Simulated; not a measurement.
# Mn4Bi4, PBEsol with spin-orbit coupling: a self-consistent calculation at fixed positions

Program: an electronic-structure code (development build), plane waves with its own PAW datasets. The cell is strained, with displaced atoms. It was generated, and needn't be a real material.

## Input

Lengths are in Å, energies in eV and positions fractional. Keys for the starting density, mixing and convergence are left out.

```yaml
crystal:
  lattice:
    - [6.505785, 3.752862, -0.040891]
    - [-2.128295, 3.68306, 0.034046]
    - [4.263713, 0.060064, 6.006343]
  atoms:
    - { symbol: Mn, position: [0.974664, 0.077635, 0.073503] }
    - { symbol: Mn, position: [0.49117, 0.533501, 0.003132] }
    - { symbol: Mn, position: [0.263363, 0.658772, 0.506052] }
    - { symbol: Mn, position: [0.732799, 0.261542, 0.514442] }
    - { symbol: Bi, position: [0.070905, 0.654013, 0.228201] }
    - { symbol: Bi, position: [0.524126, 0.122346, 0.258354] }
    - { symbol: Bi, position: [0.483443, 0.860625, 0.712843] }
    - { symbol: Bi, position: [0.939012, 0.430498, 0.780713] }
kpoints:
  mp_grid: { grid: [3, 5, 3], shift: [0.5, 0.5, 0.5] }
magnetization:
  noncollinear: true
  spin_orbit: true
scf:
  occupations: { method: gaussian, width: 0.0239 }
hamiltonian:
  pseudopotentials: { kind: paw_fr }
  xc: pbesol
basis:
  ecutwfc: 420
```

## Result

- Free energy: -64598.3713 eV per cell, -8074.7964 eV per atom (its zero depends on the PAW datasets)
- Energy extrapolated to zero smearing: -64598.3684 eV per cell
- Valence electrons: 120
- k-points at the start of the run: 23
- Spin: spinor wavefunctions, with every site's spin moment under 0.01 μB

Electrons near each atom are the smooth valence density's integral over a sphere (radii in Å: Mn 1.40, Bi 1.40). The spheres may overlap, only waves up to 11 Å⁻¹ are summed, and the values aren't ionic charges.

| Atom | Electrons |
|---|---|
| Mn 1 | 14.25 |
| Mn 2 | 14.23 |
| Mn 3 | 14.29 |
| Mn 4 | 14.25 |
| Bi 5 | 12.95 |
| Bi 6 | 12.94 |
| Bi 7 | 12.94 |
| Bi 8 | 12.86 |

Long-wave Fourier components of the smooth valence density, as the integral over the cell of the density times exp(-iG·r), in electrons:

| h k l | d, Å | Re | Im |
|---|---|---|---|
| 1 0 0 | 6.411 | -4.74 | 1.26 |
| 1 0 1 | 6.348 | 1.81 | -3.85 |
| 0 0 1 | 6.043 | -0.81 | -5.02 |
| 0 1 0 | 4.032 | -9.78 | -0.19 |
| 0 1 -1 | 3.992 | 4.61 | 7.36 |
| 2 0 1 | 3.755 | 26.8 | -0.79 |
| 1 -1 1 | 3.702 | 24.8 | -3.32 |
| 1 1 0 | 3.700 | 25.1 | 2.49 |
| 1 0 -1 | 3.567 | 11.2 | 6.02 |
| 1 0 2 | 3.534 | -5.84 | -3.73 |
| 2 0 0 | 3.205 | 27.5 | 2.61 |
| 1 -1 0 | 3.184 | -28.6 | 11.4 |
| 2 0 2 | 3.174 | -30.4 | -3.35 |
| 1 1 1 | 3.168 | 25.3 | -16.3 |

A later search on this cell and these settings reached a lower state, so the state above isn't the ground state.
